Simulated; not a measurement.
# Cs2Lu2Cd2Se6, RPBE: a self-consistent calculation at fixed positions

Program: an electronic-structure code (development build), plane waves with its own PAW datasets. The cell is a known structure type with other elements put in, at an estimated volume, with no exact symmetry. It was generated, and needn't be a real material.

## Input

Lengths are in Å, energies in eV and positions fractional. Keys for the starting density, mixing and convergence are left out.

```yaml
crystal:
  lattice:
    - [4.33673157, 0.08307058, -0.04475017]
    - [2.01096336, -8.06235238, 0.0177316]
    - [0.11753534, 0.05559381, -10.90295811]
  atoms:
    - { symbol: Cs, position: [0.752641, 0.514531, 0.254644] }
    - { symbol: Cs, position: [0.252177, 0.506787, 0.753016] }
    - { symbol: Lu, position: [0.958511, 0.016787, 0.503034] }
    - { symbol: Lu, position: [0.002014, 0.990101, 0.997174] }
    - { symbol: Cd, position: [0.449794, 0.079518, 0.245999] }
    - { symbol: Cd, position: [0.54268, 0.915095, 0.750233] }
    - { symbol: Se, position: [0.382164, 0.245178, 0.463528] }
    - { symbol: Se, position: [0.662335, 0.753008, 0.960409] }
    - { symbol: Se, position: [0.622579, 0.752048, 0.548559] }
    - { symbol: Se, position: [0.345773, 0.252825, 0.035359] }
    - { symbol: Se, position: [0.049219, 0.869575, 0.248381] }
    - { symbol: Se, position: [0.926241, 0.131578, 0.749494] }
kpoints:
  mp_grid: { grid: [4, 3, 2], shift: [0.0, 0.0, 0.5] }
magnetization:
  spin_polarized: false
scf:
  occupations: { method: fermi_dirac, width: 0.0574 }
  lower_state_search: "off"
hamiltonian:
  pseudopotentials: { kind: paw }
  xc: rpbe
basis:
  ecutwfc: 420
```

## Result

- Free energy: -90241.6115 eV per cell, -7520.1343 eV per atom (its zero depends on the PAW datasets)
- Energy extrapolated to zero smearing: -90241.6115 eV per cell
- Valence electrons: 204
- k-points at the start of the run: 12
- Spin: not polarised

Electrons near each atom are the smooth valence density's integral over a sphere (radii in Å: Cs 1.40, Lu 1.40, Cd 1.40, Se 1.40). The spheres may overlap, only waves up to 11 Å⁻¹ are summed, and the values aren't ionic charges.

| Atom | Electrons |
|---|---|
| Cs 1 | 6.70 |
| Cs 2 | 6.72 |
| Lu 3 | 22.68 |
| Lu 4 | 22.68 |
| Cd 5 | 18.70 |
| Cd 6 | 18.77 |
| Se 7 | 15.05 |
| Se 8 | 15.07 |
| Se 9 | 15.05 |
| Se 10 | 14.98 |
| Se 11 | 15.05 |
| Se 12 | 15.06 |

Long-wave Fourier components of the smooth valence density, as its integral over the cell times exp(-iG·r), in electrons:

| h k l | d, Å | Re | Im |
|---|---|---|---|
| 0 0 1 | 10.901 | 0.81 | 2.44 |
| 0 1 0 | 8.099 | 85.2 | 0.47 |
| 0 1 -1 | 6.531 | 10.7 | 3.32 |
| 0 1 1 | 6.472 | -10.6 | 4.32 |
| 0 0 2 | 5.450 | 17.6 | -1.90 |
| 0 1 -2 | 4.542 | 4.19 | -2.19 |
| 0 1 2 | 4.502 | 6.13 | -4.56 |
| 1 0 0 | 4.227 | -0.56 | 6.73 |
| 1 1 0 | 4.147 | -8.36 | 5.65 |
| 0 2 0 | 4.050 | 11.0 | -1.90 |
| 1 0 1 | 3.972 | -14.3 | -6.54 |
| 1 0 -1 | 3.911 | 23.7 | -4.43 |
| 1 1 1 | 3.898 | 12.8 | 0.38 |
| 1 1 -1 | 3.853 | -20.0 | -2.45 |

This state isn't known to be the ground state.
